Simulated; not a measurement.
# Cu2Te4Ga2, r2SCAN: a self-consistent calculation at fixed positions

Program: an electronic-structure code (development build), plane waves with its own PAW datasets. The cell is strained, with displaced atoms. It was generated, and needn't be a real material.

## Input

Lengths are in Å, energies in eV and positions fractional. Keys for the starting density, mixing and convergence are left out.

```yaml
crystal:
  lattice:
    - [-0.003123, 6.103335, -0.00344]
    - [6.092328, -0.003123, -0.008255]
    - [3.052804, 3.053523, -6.066407]
  atoms:
    - { symbol: Cu, position: [0.991434, 0.015741, 0.01308] }
    - { symbol: Cu, position: [0.747922, 0.242489, 0.49292] }
    - { symbol: Te, position: [0.404256, 0.333165, 0.724197] }
    - { symbol: Te, position: [0.622096, 0.167724, 0.243926] }
    - { symbol: Te, position: [0.916465, 0.929899, 0.741822] }
    - { symbol: Te, position: [0.11417, 0.594782, 0.265906] }
    - { symbol: Ga, position: [0.494621, 0.489372, 0.954802] }
    - { symbol: Ga, position: [0.27475, 0.753802, 0.447227] }
kpoints:
  mp_grid: { grid: [4, 4, 3], shift: [0.0, 0.0, 0.0] }
magnetization:
  spin_polarized: false
scf:
  occupations: { method: tetrahedron }
  lower_state_search: "off"
hamiltonian:
  pseudopotentials: { kind: paw }
  xc: r2scan
basis:
  ecutwfc: 500
```

## Result

- Free energy: -48823.3502 eV per cell, -6102.9188 eV per atom (its zero depends on the PAW datasets)
- Valence electrons: 128
- k-points at the start of the run: 26
- Spin: not polarised

Electrons near each atom are the smooth valence density's integral over a sphere (radii in Å: Cu 1.40, Te 1.40, Ga 1.40). The spheres may overlap, only waves up to 11 Å⁻¹ are summed, and the values aren't ionic charges.

| Atom | Electrons |
|---|---|
| Cu 1 | 18.44 |
| Cu 2 | 18.81 |
| Te 3 | 14.26 |
| Te 4 | 14.23 |
| Te 5 | 14.12 |
| Te 6 | 14.23 |
| Ga 7 | 11.86 |
| Ga 8 | 11.89 |

Long-wave Fourier components of the smooth valence density, as the integral over the cell of the density times exp(-iG·r), in electrons:

| h k l | d, Å | Re | Im |
|---|---|---|---|
| 0 0 1 | 6.061 | -3.62 | -2.83 |
| 1 0 1 | 5.454 | 6.72 | -7.83 |
| 0 1 1 | 5.449 | 11.7 | 9.74 |
| 1 0 0 | 5.449 | 5.10 | 6.42 |
| 0 1 0 | 5.438 | 8.08 | -18.4 |
| 1 -1 0 | 4.314 | -0.72 | -2.00 |
| 1 1 1 | 4.310 | 1.03 | 1.34 |
| 1 1 2 | 3.517 | 44.8 | -30.7 |
| 1 -1 -1 | 3.516 | 45.3 | -45.2 |
| 1 -1 1 | 3.513 | 50.5 | 46.8 |
| 1 1 0 | 3.508 | 55.5 | 39.4 |
| 0 1 2 | 3.371 | -1.82 | -11.2 |
| 1 0 2 | 3.371 | 10.0 | 3.64 |
| 1 0 -1 | 3.367 | 8.78 | -1.03 |

This state isn't known to be the ground state.
